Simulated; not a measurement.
# NaScTe2, r2SCAN: a self-consistent calculation at fixed positions

Program: an electronic-structure code (development build), plane waves with its own PAW datasets. The cell is a known structure type with other elements put in, at an estimated volume, with no exact symmetry. It was generated, and needn't be a real material.

## Input

Lengths are in Å, energies in eV and positions fractional. Keys for the starting density, mixing and convergence are left out.

```yaml
crystal:
  lattice:
    - [4.09578337, 0.00929788, -0.00119234]
    - [-2.03983967, 3.53444875, 0.0088142]
    - [-2.04732971, 1.19193302, 7.36991736]
  atoms:
    - { symbol: Na, position: [0.049274, 0.885868, 0.973731] }
    - { symbol: Sc, position: [0.540501, 0.551637, 0.476586] }
    - { symbol: Te, position: [0.260141, 0.68513, 0.728362] }
    - { symbol: Te, position: [0.699335, 0.275128, 0.284974] }
kpoints:
  mp_grid: { grid: [5, 5, 3], shift: [0.5, 0.5, 0.0] }
magnetization:
  spin_polarized: false
scf:
  occupations: { method: fermi_dirac, width: 0.0216 }
  lower_state_search: "off"
hamiltonian:
  pseudopotentials: { kind: paw }
  xc: r2scan
basis:
  ecutwfc: 500
```

## Result

- Free energy: -17623.2359 eV per cell, -4405.8090 eV per atom (its zero depends on the PAW datasets)
- Energy extrapolated to zero smearing: -17623.2359 eV per cell
- Valence electrons: 52
- k-points at the start of the run: 38
- Spin: not polarised

Electrons near each atom are the smooth valence density's integral over a sphere (radii in Å: Na 1.40, Sc 1.40, Te 1.40). The spheres may overlap, only waves up to 11 Å⁻¹ are summed, and the values aren't ionic charges.

| Atom | Electrons |
|---|---|
| Na 1 | 8.33 |
| Sc 2 | 9.63 |
| Te 3 | 14.29 |
| Te 4 | 14.41 |

Long-wave Fourier components of the smooth valence density, as its integral over the cell times exp(-iG·r), in electrons:

| h k l | d, Å | Re | Im |
|---|---|---|---|
| 0 0 1 | 7.367 | -6.52 | 0.22 |
| 0 0 2 | 3.683 | -7.02 | 6.19 |
| 1 0 0 | 3.508 | -4.20 | -0.86 |
| 1 -1 -1 | 3.495 | 8.55 | -5.41 |
| 0 1 0 | 3.492 | -7.32 | 6.13 |
| 1 0 -1 | 3.380 | -6.66 | -9.19 |
| 0 1 1 | 3.375 | -7.42 | 2.62 |
| 1 -1 0 | 3.367 | -8.10 | -5.53 |
| 1 0 1 | 2.990 | 31.6 | -0.02 |
| 1 -1 -2 | 2.983 | 20.0 | -6.74 |
| 0 1 -1 | 2.974 | 29.6 | 3.73 |
| 0 1 2 | 2.769 | 7.79 | 6.21 |
| 1 0 -2 | 2.766 | 9.07 | 1.14 |
| 1 -1 1 | 2.758 | -6.62 | -5.92 |

This state isn't known to be the ground state.
